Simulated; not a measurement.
# F2Co3HfPb3Te3, r2SCAN: a self-consistent calculation at fixed positions

Program: an electronic-structure code (development build), plane waves with its own PAW datasets. The cell is a stack of two films. It was generated, and needn't be a real material.

## Input

Lengths are in Å, energies in eV and positions fractional. Keys for the starting density, mixing and convergence are left out.

```yaml
crystal:
  lattice:
    - [4.962549, -0.110821, -0.033606]
    - [2.577247, -4.180721, 0.003545]
    - [-0.102544, -0.071694, 14.926813]
  atoms:
    - { symbol: F, position: [0.686226, 0.489628, 0.057183] }
    - { symbol: F, position: [0.016573, 0.821739, 0.05159] }
    - { symbol: Co, position: [0.763717, 0.699293, 0.160751] }
    - { symbol: Co, position: [0.356478, 0.675574, 0.177301] }
    - { symbol: Co, position: [0.86472, 0.120856, 0.185235] }
    - { symbol: Hf, position: [0.352576, 0.140018, 0.056329] }
    - { symbol: Pb, position: [0.083809, 0.280215, 0.327391] }
    - { symbol: Pb, position: [0.439393, 0.5893, 0.567024] }
    - { symbol: Pb, position: [0.738162, 0.955964, 0.790147] }
    - { symbol: Te, position: [0.711208, 0.962374, 0.439639] }
    - { symbol: Te, position: [0.067447, 0.288497, 0.674878] }
    - { symbol: Te, position: [0.372549, 0.648368, 0.912662] }
kpoints:
  mp_grid: { grid: [4, 5, 2], shift: [0.0, 0.0, 0.0] }
magnetization:
  spin_polarized: false
scf:
  occupations: { method: fermi_dirac }
  lower_state_search: "off"
hamiltonian:
  pseudopotentials: { kind: paw }
  xc: r2scan
basis:
  ecutwfc: 500
```

## Result

- Free energy: -89489.0598 eV per cell, -7457.4216 eV per atom (its zero depends on the PAW datasets)
- Energy extrapolated to zero smearing: -89488.8406 eV per cell
- Valence electrons: 181
- k-points at the start of the run: 22
- Spin: not polarised

Electrons near each atom are the smooth valence density's integral over a sphere (radii in Å: F 0.96, Co 1.39, Hf 1.40, Pb 1.40, Te 1.40). The spheres may overlap, only waves up to 11 Å⁻¹ are summed, and the values aren't ionic charges.

| Atom | Electrons |
|---|---|
| F 1 | 6.72 |
| F 2 | 6.68 |
| Co 3 | 16.93 |
| Co 4 | 16.74 |
| Co 5 | 16.61 |
| Hf 6 | 23.58 |
| Pb 7 | 11.89 |
| Pb 8 | 11.85 |
| Pb 9 | 11.84 |
| Te 10 | 14.07 |
| Te 11 | 14.11 |
| Te 12 | 14.07 |

Long-wave Fourier components of the smooth valence density, as its integral over the cell times exp(-iG·r), in electrons:

| h k l | d, Å | Re | Im |
|---|---|---|---|
| 0 0 1 | 14.925 | 36.2 | -35.2 |
| 0 0 2 | 7.463 | -0.33 | -44.8 |
| 0 0 3 | 4.975 | -20.4 | -20.4 |
| 1 1 0 | 4.337 | -1.37 | -6.53 |
| 1 1 -1 | 4.173 | 9.20 | -2.33 |
| 1 0 0 | 4.166 | -8.38 | 1.80 |
| 1 1 1 | 4.157 | -3.48 | -4.04 |
| 0 1 0 | 4.122 | 10.0 | 5.05 |
| 1 0 -1 | 4.030 | -21.3 | -7.40 |
| 1 0 1 | 3.995 | -3.64 | -15.0 |
| 0 1 1 | 3.984 | 6.56 | 3.75 |
| 0 1 -1 | 3.963 | -0.32 | 16.5 |
| 1 1 -2 | 3.761 | 12.6 | 9.29 |
| 1 1 2 | 3.739 | -22.4 | 7.98 |

This state isn't known to be the ground state.
